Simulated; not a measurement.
# Br2Ti2, r2SCAN with spin-orbit coupling: a self-consistent calculation at fixed positions

Program: an electronic-structure code (development build), plane waves with its own PAW datasets. The cell is a known structure type with other elements put in, then strained and with its atoms displaced. It was generated, and needn't be a real material.

## Input

Lengths are in Å, energies in eV and positions fractional. Keys for the starting density, mixing and convergence are left out.

```yaml
crystal:
  lattice:
    - [4.494425, 0.002661, 0.121801]
    - [0.002661, 4.473314, 0.040624]
    - [0.115103, 0.03839, 4.194026]
  atoms:
    - { symbol: Br, position: [0.012096, 0.556412, 0.523555] }
    - { symbol: Br, position: [0.551847, 0.002688, 0.463433] }
    - { symbol: Ti, position: [0.978268, 0.997772, 0.000233], spin: 1, spin_axis: [0.02743, 0.00915, 0.99958] }
    - { symbol: Ti, position: [0.509171, 0.478736, 0.977281], spin: -1, spin_axis: [0.02743, 0.00915, 0.99958] }
kpoints:
  mp_grid: { grid: [4, 4, 4], shift: [0.5, 0.0, 0.5] }
magnetization:
  noncollinear: true
  spin_orbit: true
scf:
  occupations: { method: fermi_dirac }
hamiltonian:
  pseudopotentials: { kind: paw_fr }
  xc: r2scan
basis:
  ecutwfc: 500
```

## Result

- Free energy: -10585.8942 eV per cell, -2646.4736 eV per atom (its zero depends on the PAW datasets)
- Energy extrapolated to zero smearing: -10585.8220 eV per cell
- Valence electrons: 38
- k-points at the start of the run: 64
- Spin: spinor wavefunctions
- Total spin moment of the cell: about (0.0, 0.0, 0.1) μB

Electrons near each atom are the smooth valence density's integral over a sphere (radii in Å: Br 1.40, Ti 1.40). The spheres may overlap, only waves up to 11 Å⁻¹ are summed, and the values aren't ionic charges. The spin moments are the program's own, under a smooth weight round each atom that overlaps its neighbours', so an atom can show some of a neighbour's spin and they needn't add up to the total.

| Atom | Electrons | Spin moment (x, y, z), μB |
|---|---|---|
| Br 1 | 6.20 | 0.00, 0.00, 0.01 |
| Br 2 | 6.21 | 0.00, 0.00, 0.01 |
| Ti 3 | 10.67 | 0.04, 0.01, 1.30 |
| Ti 4 | 10.60 | -0.04, -0.01, -1.27 |

Long-wave Fourier components of the smooth valence density, as its integral over the cell times exp(-iG·r), in electrons:

| h k l | d, Å | Re | Im |
|---|---|---|---|
| 1 0 0 | 4.489 | 0.17 | 2.99 |
| 0 1 0 | 4.473 | 0.38 | 0.41 |
| 0 0 1 | 4.189 | 9.33 | 0.91 |
| 1 1 0 | 3.169 | 9.23 | 4.14 |
| 1 -1 0 | 3.168 | 8.93 | -0.42 |
| 1 0 1 | 3.150 | 0.03 | 0.82 |
| 0 1 1 | 3.086 | 0.00 | -4.08 |
| 0 1 -1 | 3.030 | 0.04 | 0.33 |
| 1 0 -1 | 2.983 | -0.33 | 0.81 |
| 1 1 1 | 2.592 | 16.5 | 1.00 |
| 1 -1 1 | 2.558 | 16.7 | 0.56 |
| 1 -1 -1 | 2.496 | 15.4 | -1.46 |
| 1 1 -1 | 2.467 | 15.6 | -0.97 |
| 2 0 0 | 2.245 | 13.2 | -0.10 |

This state isn't known to be the ground state.
